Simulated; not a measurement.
# BaMg4Ge3, PBE: a self-consistent calculation at fixed positions

Program: an electronic-structure code (development build), plane waves with its own PAW datasets. The cell matches entry 4322260 of the Crystallography Open Database, at 1.001 times its volume per atom.

## Input

Lengths are in Å, energies in eV and positions fractional. Keys for the starting density, mixing and convergence are left out.

```yaml
crystal:
  lattice:
    - [4.635481, 0.0, 0.0]
    - [0.0, 4.635481, 0.0]
    - [0.0, 0.0, 8.749739]
  atoms:
    - { symbol: Ba, position: [0.0, 0.0, 0.0] }
    - { symbol: Mg, position: [0.0, 0.5, 0.31879] }
    - { symbol: Mg, position: [0.5, 0.0, 0.31879] }
    - { symbol: Mg, position: [0.0, 0.5, 0.68121] }
    - { symbol: Mg, position: [0.5, 0.0, 0.68121] }
    - { symbol: Ge, position: [0.0, 0.0, 0.5] }
    - { symbol: Ge, position: [0.5, 0.5, 0.14723] }
    - { symbol: Ge, position: [0.5, 0.5, 0.85277] }
kpoints:
  mp_grid: { grid: [4, 4, 2], shift: [0.5, 0.5, 0.5] }
magnetization:
  spin_polarized: false
scf:
  occupations: { method: fermi_dirac }
  lower_state_search: "off"
hamiltonian:
  pseudopotentials: { kind: paw }
  xc: pbe
basis:
  ecutwfc: 420
```

## Result

- Free energy: -26533.0887 eV per cell, -3316.6361 eV per atom (its zero depends on the PAW datasets)
- Energy extrapolated to zero smearing: -26533.0776 eV per cell
- Valence electrons: 92
- k-points at the start of the run: 3
- Spin: not polarised

Electrons near each atom are the smooth valence density's integral over a sphere (radii in Å: Ba 1.40, Mg 1.40, Ge 1.40). The spheres may overlap, only waves up to 11 Å⁻¹ are summed, and the values aren't ionic charges.

| Atom | Electrons |
|---|---|
| Ba 1 | 7.38 |
| Mg 2 | 8.94 |
| Mg 3 | 8.94 |
| Mg 4 | 8.94 |
| Mg 5 | 8.94 |
| Ge 6 | 13.00 |
| Ge 7 | 13.01 |
| Ge 8 | 13.01 |

Long-wave Fourier components of the smooth valence density, as the integral over the cell of the density times exp(-iG·r), in electrons:

| h k l | d, Å | Re | Im |
|---|---|---|---|
| 0 0 1 | 8.750 | -4.46 | 0.00 |
| 0 1 0 | 4.636 | -5.74 | 0.00 |
| 1 0 0 | 4.636 | -5.74 | 0.00 |
| 0 0 2 | 4.375 | -10.5 | 0.00 |
| 0 1 1 | 4.096 | -19.6 | 0.00 |
| 0 1 -1 | 4.096 | -19.6 | 0.00 |
| 1 0 1 | 4.096 | -19.6 | 0.00 |
| 1 0 -1 | 4.096 | -19.6 | 0.00 |
| 1 1 0 | 3.278 | 5.06 | 0.00 |
| 1 -1 0 | 3.278 | 5.06 | 0.00 |
| 0 1 2 | 3.182 | 19.5 | 0.00 |
| 0 1 -2 | 3.182 | 19.5 | 0.00 |
| 1 0 2 | 3.182 | 19.5 | 0.00 |
| 1 0 -2 | 3.182 | 19.5 | 0.00 |

This state isn't known to be the ground state.
